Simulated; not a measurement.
# Bi2Mg2Ba, a composed functional: a self-consistent calculation at fixed positions

Program: an electronic-structure code (development build), plane waves with its own PAW datasets. The cell is strained, with displaced atoms. It was generated, and needn't be a real material.

## Input

Lengths are in Å, energies in eV and positions fractional. Keys for the starting density, mixing and convergence are left out.

```yaml
crystal:
  lattice:
    - [2.414885, 4.24408, -0.008133]
    - [-2.399267, 4.235063, 0.021]
    - [-0.049273, 0.012565, 8.318976]
  atoms:
    - { symbol: Bi, position: [0.336888, 0.313803, 0.256724] }
    - { symbol: Bi, position: [0.641536, 0.681819, 0.73272] }
    - { symbol: Mg, position: [0.327778, 0.299918, 0.635281] }
    - { symbol: Mg, position: [0.691347, 0.646431, 0.368612] }
    - { symbol: Ba, position: [0.00758, 0.019382, 0.982399] }
kpoints:
  mp_grid: { grid: [4, 4, 2], shift: [0.5, 0.0, 0.0] }
magnetization:
  spin_polarized: false
scf:
  occupations: { method: cold, width: 0.0379 }
  lower_state_search: "off"
hamiltonian:
  pseudopotentials: { kind: paw }
  xc: { exchange: r2scan, correlation: pbe }
basis:
  ecutwfc: 500
```

## Result

- Free energy: -34639.0101 eV per cell, -6927.8020 eV per atom (its zero depends on the PAW datasets)
- Energy extrapolated to zero smearing: -34639.0101 eV per cell
- Valence electrons: 60
- k-points at the start of the run: 16
- Spin: not polarised

Electrons near each atom are the smooth valence density's integral over a sphere (radii in Å: Bi 1.40, Mg 1.40, Ba 1.40). The spheres may overlap, only waves up to 11 Å⁻¹ are summed, and the values aren't ionic charges.

| Atom | Electrons |
|---|---|
| Bi 1 | 13.02 |
| Bi 2 | 13.09 |
| Mg 3 | 8.82 |
| Mg 4 | 8.78 |
| Ba 5 | 7.36 |

Long-wave Fourier components of the smooth valence density, as the integral over the cell of the density times exp(-iG·r), in electrons:

| h k l | d, Å | Re | Im |
|---|---|---|---|
| 0 0 1 | 8.319 | -6.24 | 0.96 |
| 1 1 0 | 4.239 | -15.5 | -2.91 |
| 1 0 0 | 4.193 | -13.5 | -0.70 |
| 0 1 0 | 4.179 | -10.5 | -2.00 |
| 0 0 2 | 4.159 | -17.4 | -0.15 |
| 1 1 1 | 3.782 | 19.7 | 1.46 |
| 1 1 -1 | 3.773 | 3.77 | -0.26 |
| 1 0 -1 | 3.758 | 15.5 | 0.15 |
| 0 1 1 | 3.753 | 2.11 | 1.45 |
| 1 0 1 | 3.731 | 4.28 | -2.28 |
| 0 1 -1 | 3.717 | 17.7 | -2.40 |
| 1 1 2 | 2.974 | 21.2 | 2.13 |
| 1 0 -2 | 2.966 | 23.5 | -1.38 |
| 0 1 2 | 2.966 | 0.11 | -0.69 |

This state isn't known to be the ground state.
